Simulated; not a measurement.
# Sr2RuO4, PBE: a self-consistent calculation at fixed positions

Program: an electronic-structure code (development build), plane waves with its own PAW datasets. The cell matches entry 2001493 of the Crystallography Open Database, at 0.982 times its volume per atom.

## Input

Lengths are in Å, energies in eV and positions fractional. Keys for the starting density, mixing and convergence are left out.

```yaml
crystal:
  lattice:
    - [0.0, 3.837445, 0.0]
    - [3.837445, 0.0, 0.0]
    - [1.918723, 1.918723, -6.326819]
  atoms:
    - { symbol: Sr, position: [0.14684, 0.14684, 0.70632] }
    - { symbol: Sr, position: [0.85316, 0.85316, 0.29368] }
    - { symbol: Ru, position: [0.5, 0.5, 0.0] }
    - { symbol: O, position: [0.5, 0.0, 0.0] }
    - { symbol: O, position: [0.0, 0.5, 0.0] }
    - { symbol: O, position: [0.3381, 0.3381, 0.3238] }
    - { symbol: O, position: [0.6619, 0.6619, 0.6762] }
kpoints:
  mp_grid: { grid: [5, 5, 3], shift: [0.5, 0.5, 0.0] }
magnetization:
  spin_polarized: false
scf:
  occupations: { method: fermi_dirac }
  lower_state_search: "off"
hamiltonian:
  pseudopotentials: { kind: paw }
  xc: pbe
basis:
  ecutwfc: 420
```

## Result

- Free energy: -15241.6029 eV per cell, -2177.3718 eV per atom (its zero depends on the PAW datasets)
- Energy extrapolated to zero smearing: -15241.5420 eV per cell
- Valence electrons: 60
- k-points at the start of the run: 24
- Spin: not polarised

Electrons near each atom are the smooth valence density's integral over a sphere (radii in Å: Sr 1.40, Ru 1.40, O 0.95). The spheres may overlap, only waves up to 11 Å⁻¹ are summed, and the values aren't ionic charges.

| Atom | Electrons |
|---|---|
| Sr 1 | 8.12 |
| Sr 2 | 8.12 |
| Ru 3 | 16.05 |
| O 4 | 5.79 |
| O 5 | 5.79 |
| O 6 | 5.65 |
| O 7 | 5.65 |

Long-wave Fourier components of the smooth valence density, as its integral over the cell times exp(-iG·r), in electrons:

| h k l | d, Å | Re | Im |
|---|---|---|---|
| 0 0 1 | 6.327 | 15.8 | 0.00 |
| 0 1 1 | 3.672 | -9.41 | 0.00 |
| 1 0 1 | 3.672 | -9.41 | 0.00 |
| 0 1 0 | 3.672 | -9.41 | 0.00 |
| 1 0 0 | 3.672 | -9.41 | 0.00 |
| 0 0 2 | 3.163 | 5.00 | 0.00 |
| 0 1 2 | 2.838 | -8.36 | 0.00 |
| 0 1 -1 | 2.838 | -8.36 | 0.00 |
| 1 0 2 | 2.838 | -8.36 | 0.00 |
| 1 0 -1 | 2.838 | -8.36 | 0.00 |
| 1 1 1 | 2.713 | 16.9 | 0.00 |
| 1 -1 0 | 2.713 | 16.9 | 0.00 |
| 1 -1 1 | 2.494 | -5.43 | 0.00 |
| 1 -1 -1 | 2.494 | -5.43 | 0.00 |

This state isn't known to be the ground state.
